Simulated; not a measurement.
# HgP2O6, r2SCAN: a self-consistent calculation at fixed positions

Program: an electronic-structure code (development build), plane waves with its own PAW datasets. The cell is a known structure type with other elements put in, then strained and with its atoms displaced. It was generated, and needn't be a real material.

## Input

Lengths are in Å, energies in eV and positions fractional. Keys for the starting density, mixing and convergence are left out.

```yaml
crystal:
  lattice:
    - [4.739751, -0.087315, 0.025983]
    - [-2.445493, 4.127704, -0.13303]
    - [0.026707, -0.14247, 4.665311]
  atoms:
    - { symbol: Hg, position: [0.006068, 0.990565, 0.995613] }
    - { symbol: P, position: [0.290716, 0.629845, 0.490011] }
    - { symbol: P, position: [0.69536, 0.362993, 0.512382] }
    - { symbol: O, position: [0.354832, 0.027075, 0.326529] }
    - { symbol: O, position: [0.929035, 0.291922, 0.261946] }
    - { symbol: O, position: [0.658841, 0.635009, 0.293845] }
    - { symbol: O, position: [0.005495, 0.622949, 0.697462] }
    - { symbol: O, position: [0.605241, 0.022488, 0.729181] }
    - { symbol: O, position: [0.331748, 0.302158, 0.694267] }
kpoints:
  mp_grid: { grid: [5, 5, 4], shift: [0.5, 0.5, 0.5] }
magnetization:
  spin_polarized: false
scf:
  occupations: { method: fermi_dirac, width: 0.0301 }
  lower_state_search: "off"
hamiltonian:
  pseudopotentials: { kind: paw }
  xc: r2scan
total_charge: 1
basis:
  ecutwfc: 500
```

## Result

- Free energy: -18760.6936 eV per cell, -2084.5215 eV per atom (its zero depends on the PAW datasets)
- Energy extrapolated to zero smearing: -18760.6852 eV per cell
- Valence electrons: 65
- k-points at the start of the run: 50
- Spin: not polarised

Electrons near each atom are the smooth valence density's integral over a sphere (radii in Å: Hg 1.40, P 1.39, O 0.95). The spheres may overlap, only waves up to 11 Å⁻¹ are summed, and the values aren't ionic charges.

| Atom | Electrons |
|---|---|
| Hg 1 | 18.63 |
| P 2 | 6.00 |
| P 3 | 8.07 |
| O 4 | 5.70 |
| O 5 | 5.78 |
| O 6 | 5.69 |
| O 7 | 6.06 |
| O 8 | 5.65 |
| O 9 | 5.69 |

Long-wave Fourier components of the smooth valence density, as its integral over the cell times exp(-iG·r), in electrons:

| h k l | d, Å | Re | Im |
|---|---|---|---|
| 0 0 1 | 4.659 | 1.73 | 0.62 |
| 1 -1 0 | 4.162 | 8.68 | -4.77 |
| 0 1 0 | 4.076 | 11.9 | -3.18 |
| 1 0 0 | 4.033 | 10.8 | 0.38 |
| 1 -1 1 | 3.166 | 15.4 | -0.53 |
| 0 1 -1 | 3.163 | 14.8 | 0.63 |
| 1 0 -1 | 3.082 | 11.5 | 1.28 |
| 1 -1 -1 | 3.046 | 13.2 | 3.52 |
| 1 0 1 | 3.017 | 17.9 | 0.75 |
| 0 1 1 | 2.981 | 14.0 | 1.51 |
| 1 -2 0 | 2.395 | 1.60 | -1.81 |
| 2 -1 0 | 2.369 | 0.99 | -1.69 |
| 0 0 2 | 2.329 | -6.50 | 0.42 |
| 1 1 0 | 2.321 | 0.50 | -1.25 |

This state isn't known to be the ground state.
